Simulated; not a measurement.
# Ge4S4, a composed functional: a self-consistent calculation at fixed positions

Program: an electronic-structure code (development build), plane waves with its own PAW datasets. The cell is disordered. It was generated, and needn't be a real material.

## Input

Lengths are in Å, energies in eV and positions fractional. Keys for the starting density, mixing and convergence are left out.

```yaml
crystal:
  lattice:
    - [5.738845, 0.061078, 0.434219]
    - [0.599937, 5.015468, -0.330164]
    - [0.510248, -0.341461, 6.013606]
  atoms:
    - { symbol: Ge, position: [0.772598, 0.728804, 0.521463] }
    - { symbol: Ge, position: [0.050526, 0.359524, 0.117666] }
    - { symbol: Ge, position: [0.323127, 0.162264, 0.666967] }
    - { symbol: Ge, position: [0.540763, 0.356148, 0.256896] }
    - { symbol: S, position: [0.990113, 0.831399, 0.914254] }
    - { symbol: S, position: [0.450628, 0.626221, 0.890249] }
    - { symbol: S, position: [0.824414, 0.246433, 0.710757] }
    - { symbol: S, position: [0.206366, 0.845682, 0.300159] }
kpoints:
  mp_grid: { grid: [3, 4, 3], shift: [0.0, 0.5, 0.0] }
magnetization:
  spin_polarized: false
scf:
  occupations: { method: fermi_dirac }
  lower_state_search: "off"
hamiltonian:
  pseudopotentials: { kind: paw }
  xc: { exchange: { rpbe: 0.86, slater: 0.14 }, correlation: vwn5 }
basis:
  ecutwfc: 420
```

## Result

- Free energy: -20935.5653 eV per cell, -2616.9457 eV per atom (its zero depends on the PAW datasets)
- Energy extrapolated to zero smearing: -20935.4973 eV per cell
- Valence electrons: 80
- k-points at the start of the run: 18
- Spin: not polarised

Electrons near each atom are the smooth valence density's integral over a sphere (radii in Å: Ge 1.40, S 1.32). The spheres may overlap, only waves up to 11 Å⁻¹ are summed, and the values aren't ionic charges.

| Atom | Electrons |
|---|---|
| Ge 1 | 12.50 |
| Ge 2 | 12.50 |
| Ge 3 | 12.48 |
| Ge 4 | 12.46 |
| S 5 | 5.12 |
| S 6 | 5.11 |
| S 7 | 5.15 |
| S 8 | 5.15 |

Long-wave Fourier components of the smooth valence density, as its integral over the cell times exp(-iG·r), in electrons:

| h k l | d, Å | Re | Im |
|---|---|---|---|
| 0 0 1 | 5.915 | -4.59 | -2.64 |
| 1 0 0 | 5.623 | -0.23 | -1.06 |
| 0 1 0 | 4.978 | -8.54 | -10.5 |
| 1 0 1 | 4.486 | 10.3 | -9.35 |
| 0 1 -1 | 4.086 | -3.03 | -20.9 |
| 1 1 0 | 4.027 | -10.5 | -1.41 |
| 1 0 -1 | 3.761 | 7.01 | -8.52 |
| 0 1 1 | 3.581 | -11.5 | 5.97 |
| 1 -1 0 | 3.487 | 14.1 | -12.3 |
| 1 1 1 | 3.356 | 13.0 | -12.1 |
| 1 -1 1 | 3.310 | -10.5 | 19.9 |
| 1 1 -1 | 3.302 | 6.91 | 8.05 |
| 0 0 2 | 2.958 | -6.80 | -14.3 |
| 1 0 2 | 2.829 | 7.44 | 3.83 |

This state isn't known to be the ground state.
